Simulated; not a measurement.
# Au6In2, PBE: a self-consistent calculation at fixed positions

Program: an electronic-structure code (development build), plane waves with its own PAW datasets. The cell is a slab in vacuum. It was generated, and needn't be a real material.

## Input

Lengths are in Å, energies in eV and positions fractional. Keys for the starting density, mixing and convergence are left out.

```yaml
crystal:
  lattice:
    - [5.131957, 0.0, 0.0]
    - [-0.000781, 5.650774, 0.0]
    - [0.0, 0.0, 19.480819]
  atoms:
    - { symbol: Au, position: [0.71326, 0.997457, 0.55712641] }
    - { symbol: Au, position: [0.349486, 0.505221, 0.43632663] }
    - { symbol: In, position: [0.321105, 0.99044, 0.44289319] }
    - { symbol: In, position: [0.699974, 0.520867, 0.55822146] }
    - { symbol: Au, position: [0.848717, 0.248703, 0.43865842] }
    - { symbol: Au, position: [0.84478, 0.754863, 0.44691091] }
    - { symbol: Au, position: [0.183029, 0.759159, 0.56367338] }
    - { symbol: Au, position: [0.213052, 0.251747, 0.55271001] }
kpoints:
  mp_grid: { grid: [4, 3, 1], shift: [0.5, 0.5, 0.0] }
magnetization:
  spin_polarized: false
scf:
  occupations: { method: fermi_dirac }
  lower_state_search: "off"
hamiltonian:
  pseudopotentials: { kind: paw }
  xc: pbe
efield:
  axis: 3
  dipole_correction: true
  amplitude: -0.004
basis:
  ecutwfc: 420
```

## Result

- Free energy: -90089.8256 eV per cell, -11261.2282 eV per atom (its zero depends on the PAW datasets)
- Energy extrapolated to zero smearing: -90089.7515 eV per cell
- Valence electrons: 140
- k-points at the start of the run: 6
- Spin: not polarised

Electrons near each atom are the smooth valence density's integral over a sphere (radii in Å: Au 1.40, In 1.40). The spheres may overlap, only waves up to 11 Å⁻¹ are summed, and the values aren't ionic charges.

| Atom | Electrons |
|---|---|
| Au 1 | 17.92 |
| Au 2 | 17.84 |
| In 3 | 11.56 |
| In 4 | 11.54 |
| Au 5 | 17.84 |
| Au 6 | 17.96 |
| Au 7 | 17.87 |
| Au 8 | 17.88 |

Long-wave Fourier components of the smooth valence density, as its integral over the cell times exp(-iG·r), in electrons:

| h k l | d, Å | Re | Im |
|---|---|---|---|
| 0 0 1 | 19.481 | -129 | -0.42 |
| 0 0 2 | 9.740 | 98.3 | 0.65 |
| 0 0 3 | 6.494 | -56.1 | -0.55 |
| 0 1 0 | 5.651 | 1.47 | 2.84 |
| 0 1 1 | 5.427 | -3.59 | 2.13 |
| 0 1 -1 | 5.427 | 0.34 | -7.14 |
| 1 0 0 | 5.132 | 7.65 | -0.80 |
| 1 0 1 | 4.963 | -4.58 | 0.59 |
| 1 0 -1 | 4.963 | -9.74 | 0.42 |
| 0 1 2 | 4.888 | 5.07 | -6.61 |
| 0 1 -2 | 4.888 | -1.10 | 9.85 |
| 0 0 4 | 4.870 | 11.6 | 0.14 |
| 1 0 2 | 4.540 | 1.03 | 0.23 |
| 1 0 -2 | 4.540 | 10.5 | 0.28 |

This state isn't known to be the ground state.
